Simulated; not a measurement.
# Zn2Al3O8, a composed functional: a self-consistent calculation at fixed positions

Program: an electronic-structure code (development build), plane waves with its own PAW datasets. The cell is a crystal's, with a point defect. It was generated, and needn't be a real material.

## Input

Lengths are in Å, energies in eV and positions fractional. Keys for the starting density, mixing and convergence are left out.

```yaml
crystal:
  lattice:
    - [-0.012061, 4.168887, 4.172566]
    - [4.111207, 0.009292, 4.151213]
    - [4.131634, 4.16796, -0.011135]
  atoms:
    - { symbol: Zn, position: [0.101968, 0.141384, 0.121987] }
    - { symbol: Zn, position: [0.867948, 0.875409, 0.869828] }
    - { symbol: Al, position: [0.494166, 0.502539, 0.513254] }
    - { symbol: Al, position: [0.010958, 0.484421, 0.48739] }
    - { symbol: Al, position: [0.520622, 0.48543, 0.985229] }
    - { symbol: O, position: [0.258323, 0.270115, 0.256146] }
    - { symbol: O, position: [0.261752, 0.722846, 0.76807] }
    - { symbol: O, position: [0.261548, 0.276111, 0.698424] }
    - { symbol: O, position: [0.721691, 0.282317, 0.74358] }
    - { symbol: O, position: [0.711215, 0.28526, 0.236557] }
    - { symbol: O, position: [0.736848, 0.739297, 0.736908] }
    - { symbol: O, position: [0.247689, 0.715202, 0.268834] }
    - { symbol: O, position: [0.730341, 0.754385, 0.300354] }
kpoints:
  mp_grid: { grid: [4, 4, 4], shift: [0.0, 0.0, 0.5] }
magnetization:
  spin_polarized: false
scf:
  occupations: { method: fermi_dirac }
  lower_state_search: "off"
hamiltonian:
  pseudopotentials: { kind: paw }
  xc: { exchange: r2scan, correlation: pbesol }
basis:
  ecutwfc: 500
```

## Result

- Free energy: -12853.3030 eV per cell, -988.7156 eV per atom (its zero depends on the PAW datasets)
- Energy extrapolated to zero smearing: -12853.1403 eV per cell
- Valence electrons: 81
- k-points at the start of the run: 32
- Spin: not polarised

Electrons near each atom are the smooth valence density's integral over a sphere (radii in Å: Zn 1.40, Al 1.40, O 0.95). The spheres may overlap, only waves up to 11 Å⁻¹ are summed, and the values aren't ionic charges.

| Atom | Electrons |
|---|---|
| Zn 1 | 11.64 |
| Zn 2 | 11.80 |
| Al 3 | 3.05 |
| Al 4 | 3.24 |
| Al 5 | 3.40 |
| O 6 | 5.68 |
| O 7 | 5.68 |
| O 8 | 5.67 |
| O 9 | 5.88 |
| O 10 | 5.71 |
| O 11 | 5.63 |
| O 12 | 5.76 |
| O 13 | 5.60 |

Long-wave Fourier components of the smooth valence density, as its integral over the cell times exp(-iG·r), in electrons:

| h k l | d, Å | Re | Im |
|---|---|---|---|
| 1 0 0 | 4.808 | 9.01 | 1.10 |
| 0 0 1 | 4.807 | 8.82 | 0.45 |
| 1 1 1 | 4.790 | -7.53 | -0.71 |
| 0 1 0 | 4.776 | 3.18 | -0.80 |
| 1 1 0 | 4.167 | 1.26 | 2.57 |
| 1 0 1 | 4.164 | -0.67 | 0.11 |
| 0 1 1 | 4.127 | -0.30 | -0.86 |
| 2 1 1 | 2.949 | -16.6 | -2.42 |
| 1 0 -1 | 2.944 | 17.0 | 1.51 |
| 0 1 -1 | 2.942 | 17.4 | -1.39 |
| 1 1 2 | 2.934 | -17.4 | -2.38 |
| 1 -1 0 | 2.928 | 17.3 | 2.16 |
| 1 2 1 | 2.921 | -17.3 | 1.26 |
| 2 1 0 | 2.517 | -7.24 | -1.37 |

This state isn't known to be the ground state.
